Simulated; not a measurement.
# VF6, PBE: a self-consistent calculation at fixed positions

Program: an electronic-structure code (development build), plane waves with its own PAW datasets. The system is an isolated atom, molecule or cluster in a periodic box.

## Input

Lengths are in Å, energies in eV and positions fractional. Keys for the starting density, mixing and convergence are left out.

```yaml
crystal:
  lattice:
    - [11.975181, 0.0, 0.0]
    - [0.0, 12.823726, 0.0]
    - [0.0, 0.0, 12.373972]
  atoms:
    - { symbol: V, position: [0.496769157, 0.50191435, 0.50081938], spin: 2 }
    - { symbol: F, position: [0.385261648, 0.501180546, 0.372845358] }
    - { symbol: F, position: [0.575156733, 0.359768915, 0.440262712] }
    - { symbol: F, position: [0.614738352, 0.498338818, 0.627154642] }
    - { symbol: F, position: [0.429837126, 0.640231085, 0.564108896] }
    - { symbol: F, position: [0.387140477, 0.411557742, 0.58980335] }
    - { symbol: F, position: [0.603304273, 0.58886297, 0.411252468] }
kpoints:
  mp_grid: { grid: [1, 1, 1], shift: [0.0, 0.0, 0.0] }
magnetization:
  spin_polarized: true
scf:
  occupations: { method: fermi_dirac }
hamiltonian:
  pseudopotentials: { kind: paw }
  xc: pbe
basis:
  ecutwfc: 420
```

## Result

- Free energy: -7757.0296 eV per cell, -1108.1471 eV per atom (its zero depends on the PAW datasets)
- Energy extrapolated to zero smearing: -7756.9057 eV per cell
- Valence electrons: 55
- k-points at the start of the run: 1
- Spin: collinear
- Total spin moment of the cell: about -1.0 μB

Electrons near each atom are the smooth valence density's integral over a sphere (radii in Å: V 1.40, F 0.96). The spheres may overlap, only waves up to 11 Å⁻¹ are summed, and the values aren't ionic charges. The spin moments are the program's own, from other spheres that don't overlap.

| Atom | Electrons | Spin moment, μB |
|---|---|---|
| V 1 | 11.74 | 0.22 |
| F 2 | 6.47 | -0.14 |
| F 3 | 6.43 | -0.35 |
| F 4 | 6.46 | -0.24 |
| F 5 | 6.46 | -0.17 |
| F 6 | 6.47 | -0.16 |
| F 7 | 6.49 | -0.11 |

Long-wave Fourier components of the smooth valence density, as its integral over the cell times exp(-iG·r), in electrons:

| h k l | d, Å | Re | Im |
|---|---|---|---|
| 0 1 0 | 12.824 | -46.7 | 0.15 |
| 0 0 1 | 12.374 | -46.4 | 0.28 |
| 1 0 0 | 11.975 | -45.7 | -0.38 |
| 0 1 1 | 8.905 | 39.0 | -0.31 |
| 0 1 -1 | 8.905 | 39.2 | 0.10 |
| 1 1 0 | 8.752 | 38.9 | 0.04 |
| 1 -1 0 | 8.752 | 38.6 | 0.75 |
| 1 0 1 | 8.605 | 39.5 | 0.14 |
| 1 0 -1 | 8.605 | 38.7 | 0.43 |
| 1 1 1 | 7.146 | -31.8 | -0.03 |
| 1 1 -1 | 7.146 | -35.1 | -0.04 |
| 1 -1 1 | 7.146 | -31.8 | -0.43 |
| 1 -1 -1 | 7.146 | -33.0 | -0.78 |
| 0 2 0 | 6.412 | 27.6 | -0.26 |

This state isn't known to be the ground state.
